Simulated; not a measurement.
# F6HfTe4, PBE: a self-consistent calculation at fixed positions

Program: an electronic-structure code (development build), plane waves with its own PAW datasets. The cell is a known structure type with other elements put in, then strained and with its atoms displaced. It was generated, and needn't be a real material.

## Input

Lengths are in Å, energies in eV and positions fractional. Keys for the starting density, mixing and convergence are left out.

```yaml
crystal:
  lattice:
    - [6.177095, -0.070113, 0.176395]
    - [0.500648, 5.930709, -0.011685]
    - [1.944062, 1.704689, 6.862364]
  atoms:
    - { symbol: F, position: [0.113476, 0.654483, 0.11621] }
    - { symbol: F, position: [0.880887, 0.354754, 0.882178] }
    - { symbol: Hf, position: [0.008588, 0.009266, 0.002443] }
    - { symbol: F, position: [0.222684, 0.024078, 0.696462] }
    - { symbol: F, position: [0.789279, 0.969059, 0.308021] }
    - { symbol: F, position: [0.26448, 0.128401, 0.087086] }
    - { symbol: F, position: [0.720846, 0.873567, 0.904544] }
    - { symbol: Te, position: [0.516263, 0.415496, 0.283373] }
    - { symbol: Te, position: [0.48911, 0.587292, 0.717797] }
    - { symbol: Te, position: [0.292491, 0.674526, 0.459645] }
    - { symbol: Te, position: [0.728386, 0.319107, 0.533072] }
kpoints:
  mp_grid: { grid: [3, 3, 3], shift: [0.5, 0.0, 0.5] }
magnetization:
  spin_polarized: false
scf:
  occupations: { method: methfessel_paxton, width: 0.1013 }
  lower_state_search: "off"
hamiltonian:
  pseudopotentials: { kind: paw }
  xc: pbe
basis:
  ecutwfc: 420
```

## Result

- Free energy: -48493.8802 eV per cell, -4408.5346 eV per atom (its zero depends on the PAW datasets)
- Energy extrapolated to zero smearing: -48493.8802 eV per cell
- Valence electrons: 132
- k-points at the start of the run: 14
- Spin: not polarised

Electrons near each atom are the smooth valence density's integral over a sphere (radii in Å: F 0.96, Hf 1.40, Te 1.40). The spheres may overlap, only waves up to 11 Å⁻¹ are summed, and the values aren't ionic charges.

| Atom | Electrons |
|---|---|
| F 1 | 6.65 |
| F 2 | 6.65 |
| Hf 3 | 23.58 |
| F 4 | 6.65 |
| F 5 | 6.65 |
| F 6 | 6.66 |
| F 7 | 6.62 |
| Te 8 | 14.33 |
| Te 9 | 14.24 |
| Te 10 | 14.35 |
| Te 11 | 14.23 |

Long-wave Fourier components of the smooth valence density, as its integral over the cell times exp(-iG·r), in electrons:

| h k l | d, Å | Re | Im |
|---|---|---|---|
| 0 0 1 | 6.812 | 6.96 | -0.51 |
| 1 0 0 | 5.916 | 1.08 | -0.36 |
| 0 1 0 | 5.760 | 2.21 | -0.83 |
| 1 0 1 | 5.256 | 32.5 | -2.76 |
| 0 1 1 | 5.040 | 31.1 | -0.73 |
| 1 1 1 | 4.303 | 13.4 | -3.57 |
| 1 -1 0 | 4.127 | 20.9 | 1.06 |
| 1 1 0 | 4.127 | 54.9 | -4.18 |
| 0 1 -1 | 3.952 | 34.1 | -1.15 |
| 1 0 -1 | 3.951 | 37.4 | -1.05 |
| 1 -1 1 | 3.565 | 21.9 | -2.30 |
| 1 -1 -1 | 3.495 | 32.9 | -0.56 |
| 0 0 2 | 3.406 | 15.3 | 0.97 |
| 1 0 2 | 3.392 | 14.4 | -2.78 |

This state isn't known to be the ground state.
